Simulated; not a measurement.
# HoO2Dy, a composed functional: a self-consistent calculation at fixed positions

Program: an electronic-structure code (development build), plane waves with its own PAW datasets. The cell is a known structure type with other elements put in, at an estimated volume. It was generated, and needn't be a real material.

## Input

Lengths are in Å, energies in eV and positions fractional. Keys for the starting density, mixing and convergence are left out.

```yaml
crystal:
  lattice:
    - [3.234527, 0.0, 0.0]
    - [-1.617264, 2.801184, 0.0]
    - [-1.617264, 0.933728, 6.010523]
  atoms:
    - { symbol: Ho, position: [0.0, 0.0, 0.0] }
    - { symbol: O, position: [0.223, 0.777, 0.669] }
    - { symbol: O, position: [0.777, 0.223, 0.331] }
    - { symbol: Dy, position: [0.5, 0.5, 0.5] }
kpoints:
  mp_grid: { grid: [6, 6, 3], shift: [0.5, 0.5, 0.5] }
magnetization:
  spin_polarized: false
scf:
  occupations: { method: gaussian, width: 0.024 }
  lower_state_search: "off"
hamiltonian:
  pseudopotentials: { kind: paw }
  xc: { exchange: { slater: 0.48, rpbe: 0.52 }, correlation: lda }
basis:
  ecutwfc: 420
```

## Result

- Free energy: -22939.6939 eV per cell, -5734.9235 eV per atom (its zero depends on the PAW datasets)
- Energy extrapolated to zero smearing: -22939.6823 eV per cell
- Valence electrons: 53
- k-points at the start of the run: 33
- Spin: not polarised

Electrons near each atom are the smooth valence density's integral over a sphere (radii in Å: Ho 1.40, O 0.95, Dy 1.40). The spheres may overlap, only waves up to 11 Å⁻¹ are summed, and the values aren't ionic charges.

| Atom | Electrons |
|---|---|
| Ho 1 | 19.10 |
| O 2 | 5.78 |
| O 3 | 5.78 |
| Dy 4 | 18.72 |

Long-wave Fourier components of the smooth valence density, as its integral over the cell times exp(-iG·r), in electrons:

| h k l | d, Å | Re | Im |
|---|---|---|---|
| 0 0 1 | 6.011 | -4.51 | 0.00 |
| 0 0 2 | 3.005 | 21.8 | 0.00 |
| 1 0 0 | 2.768 | 2.31 | 0.00 |
| 1 -1 -1 | 2.768 | 2.30 | 0.00 |
| 0 1 0 | 2.768 | 2.31 | 0.00 |
| 0 1 1 | 2.675 | 16.3 | 0.00 |
| 1 0 -1 | 2.675 | 16.3 | 0.00 |
| 1 -1 0 | 2.675 | 16.3 | 0.00 |
| 0 1 -1 | 2.379 | 27.7 | 0.00 |
| 1 0 1 | 2.379 | 27.7 | 0.00 |
| 1 -1 -2 | 2.379 | 27.7 | 0.00 |
| 1 0 -2 | 2.212 | 6.09 | 0.00 |
| 0 1 2 | 2.212 | 6.09 | 0.00 |
| 1 -1 1 | 2.212 | 6.09 | 0.00 |

This state isn't known to be the ground state.
